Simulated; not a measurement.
# W2Bi2, PBE: a self-consistent calculation at fixed positions

Program: an electronic-structure code (development build), plane waves with its own PAW datasets. The cell is a known structure type with other elements put in, at an estimated volume. It was generated, and needn't be a real material.

## Input

Lengths are in Å, energies in eV and positions fractional. Keys for the starting density, mixing and convergence are left out.

```yaml
crystal:
  lattice:
    - [5.392112, 0.0, 0.0]
    - [0.0, 6.52123, 0.0]
    - [0.032652, 0.0, 5.668539]
  atoms:
    - { symbol: W, position: [0.0, 0.182, 0.25] }
    - { symbol: W, position: [0.0, 0.818, 0.75] }
    - { symbol: Bi, position: [0.5, 0.68, 0.25] }
    - { symbol: Bi, position: [0.5, 0.32, 0.75] }
kpoints:
  mp_grid: { grid: [4, 3, 3], shift: [0.5, 0.0, 0.5] }
magnetization:
  spin_polarized: false
scf:
  occupations: { method: fermi_dirac }
  lower_state_search: "off"
hamiltonian:
  pseudopotentials: { kind: paw }
  xc: pbe
basis:
  ecutwfc: 420
```

## Result

- Free energy: -45546.2897 eV per cell, -11386.5724 eV per atom (its zero depends on the PAW datasets)
- Energy extrapolated to zero smearing: -45546.0615 eV per cell
- Valence electrons: 58
- k-points at the start of the run: 12
- Spin: not polarised

Electrons near each atom are the smooth valence density's integral over a sphere (radii in Å: W 1.40, Bi 1.40). The spheres may overlap, only waves up to 11 Å⁻¹ are summed, and the values aren't ionic charges.

| Atom | Electrons |
|---|---|
| W 1 | 11.65 |
| W 2 | 11.65 |
| Bi 3 | 12.54 |
| Bi 4 | 12.54 |

Long-wave Fourier components of the smooth valence density, as its integral over the cell times exp(-iG·r), in electrons:

| h k l | d, Å | Re | Im |
|---|---|---|---|
| 0 1 0 | 6.521 | -0.89 | 0.00 |
| 1 0 0 | 5.392 | -1.57 | 0.00 |
| 0 1 1 | 4.278 | 1.30 | 0.00 |
| 0 1 -1 | 4.278 | -1.30 | 0.00 |
| 1 1 0 | 4.155 | 16.8 | 0.00 |
| 1 -1 0 | 4.155 | 16.8 | 0.00 |
| 1 1 1 | 3.358 | -30.3 | 0.00 |
| 1 -1 1 | 3.358 | 30.3 | 0.00 |
| 1 1 -1 | 3.344 | 30.2 | 0.00 |
| 1 -1 -1 | 3.344 | -30.2 | 0.00 |
| 0 2 0 | 3.261 | -21.0 | 0.00 |
| 0 0 2 | 2.834 | -28.0 | 0.00 |
| 0 2 1 | 2.826 | -21.4 | 0.00 |
| 0 2 -1 | 2.826 | 21.4 | 0.00 |

This state isn't known to be the ground state.
